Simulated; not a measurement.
# Ho2Pb6B2, PBE: a self-consistent calculation at fixed positions

Program: an electronic-structure code (development build), plane waves with its own PAW datasets. The cell is disordered. It was generated, and needn't be a real material.

## Input

Lengths are in Å, energies in eV and positions fractional. Keys for the starting density, mixing and convergence are left out.

```yaml
crystal:
  lattice:
    - [7.920598, -1.426427, 0.454455]
    - [0.416656, 5.125663, -0.00124]
    - [0.153896, -0.972085, 6.617242]
  atoms:
    - { symbol: Ho, position: [0.373025, 0.345567, 0.301268] }
    - { symbol: Ho, position: [0.794418, 0.347854, 0.853052] }
    - { symbol: Pb, position: [0.245905, 0.29516, 0.790055] }
    - { symbol: Pb, position: [0.055165, 0.783155, 0.637235] }
    - { symbol: Pb, position: [0.53639, 0.958236, 0.567613] }
    - { symbol: Pb, position: [0.138719, 0.784376, 0.191622] }
    - { symbol: Pb, position: [0.573528, 0.845323, 0.057704] }
    - { symbol: Pb, position: [0.785698, 0.597303, 0.340853] }
    - { symbol: B, position: [0.314325, 0.807432, 0.846295] }
    - { symbol: B, position: [0.899815, 0.894177, 0.99854] }
kpoints:
  mp_grid: { grid: [3, 4, 3], shift: [0.0, 0.5, 0.5] }
magnetization:
  spin_polarized: false
scf:
  occupations: { method: fermi_dirac }
  lower_state_search: "off"
hamiltonian:
  pseudopotentials: { kind: paw }
  xc: pbe
basis:
  ecutwfc: 420
```

## Result

- Free energy: -94379.6617 eV per cell, -9437.9662 eV per atom (its zero depends on the PAW datasets)
- Energy extrapolated to zero smearing: -94378.9189 eV per cell
- Valence electrons: 132
- k-points at the start of the run: 18
- Spin: not polarised

Electrons near each atom are the smooth valence density's integral over a sphere (radii in Å: Ho 1.40, Pb 1.40, B 1.15). The spheres may overlap, only waves up to 11 Å⁻¹ are summed, and the values aren't ionic charges.

| Atom | Electrons |
|---|---|
| Ho 1 | 18.90 |
| Ho 2 | 18.89 |
| Pb 3 | 12.06 |
| Pb 4 | 12.12 |
| Pb 5 | 12.10 |
| Pb 6 | 12.12 |
| Pb 7 | 12.12 |
| Pb 8 | 12.06 |
| B 9 | 2.39 |
| B 10 | 2.33 |

Long-wave Fourier components of the smooth valence density, as its integral over the cell times exp(-iG·r), in electrons:

| h k l | d, Å | Re | Im |
|---|---|---|---|
| 1 0 0 | 7.989 | -7.55 | -1.86 |
| 0 0 1 | 6.593 | 2.71 | -0.62 |
| 1 0 1 | 5.330 | -4.93 | 21.0 |
| 0 1 0 | 5.072 | -7.91 | 3.90 |
| 1 0 -1 | 4.871 | 11.5 | -5.61 |
| 1 -1 0 | 4.453 | -3.81 | -17.9 |
| 0 1 -1 | 4.310 | -15.1 | -12.1 |
| 1 1 0 | 4.129 | -12.2 | 7.49 |
| 1 -1 1 | 4.019 | -14.7 | -9.72 |
| 2 0 0 | 3.995 | -12.7 | 3.84 |
| 0 1 1 | 3.782 | 11.5 | 2.72 |
| 1 1 -1 | 3.602 | -4.02 | -18.1 |
| 2 0 1 | 3.564 | -7.03 | -7.01 |
| 1 -1 -1 | 3.431 | -1.07 | 29.8 |

This state isn't known to be the ground state.
